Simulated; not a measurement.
# K6B2P4, a composed functional: a self-consistent calculation at fixed positions

Program: an electronic-structure code (development build), plane waves with its own PAW datasets. The cell is disordered. It was generated, and needn't be a real material.

## Input

Lengths are in Å, energies in eV and positions fractional. Keys for the starting density, mixing and convergence are left out.

```yaml
crystal:
  lattice:
    - [6.477583, 0.163138, -1.326801]
    - [0.256667, 7.488084, -0.102074]
    - [-0.765279, 0.456977, 7.568821]
  atoms:
    - { symbol: K, position: [0.897031, 0.694971, 0.260865] }
    - { symbol: K, position: [0.83652, 0.164663, 0.364408] }
    - { symbol: K, position: [0.231285, 0.752895, 0.958917] }
    - { symbol: K, position: [0.426315, 0.85864, 0.442508] }
    - { symbol: B, position: [0.303933, 0.221961, 0.563597] }
    - { symbol: B, position: [0.783499, 0.726403, 0.760628] }
    - { symbol: K, position: [0.254316, 0.303533, 0.174307] }
    - { symbol: K, position: [0.619816, 0.402202, 0.91006] }
    - { symbol: P, position: [0.004118, 0.354806, 0.763958] }
    - { symbol: P, position: [0.477472, 0.027012, 0.816131] }
    - { symbol: P, position: [0.815689, 0.078791, 0.755251] }
    - { symbol: P, position: [0.577526, 0.458664, 0.499321] }
kpoints:
  mp_grid: { grid: [3, 3, 3], shift: [0.5, 0.0, 0.0] }
magnetization:
  spin_polarized: false
scf:
  occupations: { method: fermi_dirac, width: 0.0236 }
  lower_state_search: "off"
hamiltonian:
  pseudopotentials: { kind: paw }
  xc: { exchange: rpw86, correlation: vwn5 }
basis:
  ecutwfc: 420
```

## Result

- Free energy: -12914.7535 eV per cell, -1076.2295 eV per atom (its zero depends on the PAW datasets)
- Energy extrapolated to zero smearing: -12914.7468 eV per cell
- Valence electrons: 80
- k-points at the start of the run: 14
- Spin: not polarised

Electrons near each atom are the smooth valence density's integral over a sphere (radii in Å: K 1.40, B 1.15, P 1.39). The spheres may overlap, only waves up to 11 Å⁻¹ are summed, and the values aren't ionic charges.

| Atom | Electrons |
|---|---|
| K 1 | 7.83 |
| K 2 | 7.89 |
| K 3 | 7.87 |
| K 4 | 7.91 |
| B 5 | 2.21 |
| B 6 | 2.14 |
| K 7 | 7.90 |
| K 8 | 7.92 |
| P 9 | 4.19 |
| P 10 | 4.32 |
| P 11 | 4.30 |
| P 12 | 4.18 |

Long-wave Fourier components of the smooth valence density, as the integral over the cell of the density times exp(-iG·r), in electrons:

| h k l | d, Å | Re | Im |
|---|---|---|---|
| 0 1 0 | 7.464 | -1.34 | -4.73 |
| 0 0 1 | 7.264 | 0.31 | -0.88 |
| 1 0 0 | 6.299 | -4.00 | 2.77 |
| 1 0 -1 | 5.674 | 6.50 | -0.52 |
| 0 1 1 | 5.381 | -5.47 | 2.89 |
| 0 1 -1 | 5.047 | -9.47 | 0.19 |
| 1 1 0 | 5.008 | 2.79 | -1.73 |
| 1 -1 0 | 4.640 | -4.97 | -2.23 |
| 1 1 -1 | 4.560 | -0.41 | 1.06 |
| 1 -1 -1 | 4.475 | -1.11 | -1.98 |
| 1 0 1 | 4.179 | -0.94 | -11.9 |
| 1 1 1 | 3.792 | 6.89 | 12.5 |
| 0 2 0 | 3.732 | -15.0 | 5.90 |
| 1 0 -2 | 3.656 | -4.36 | -5.48 |

This state isn't known to be the ground state.
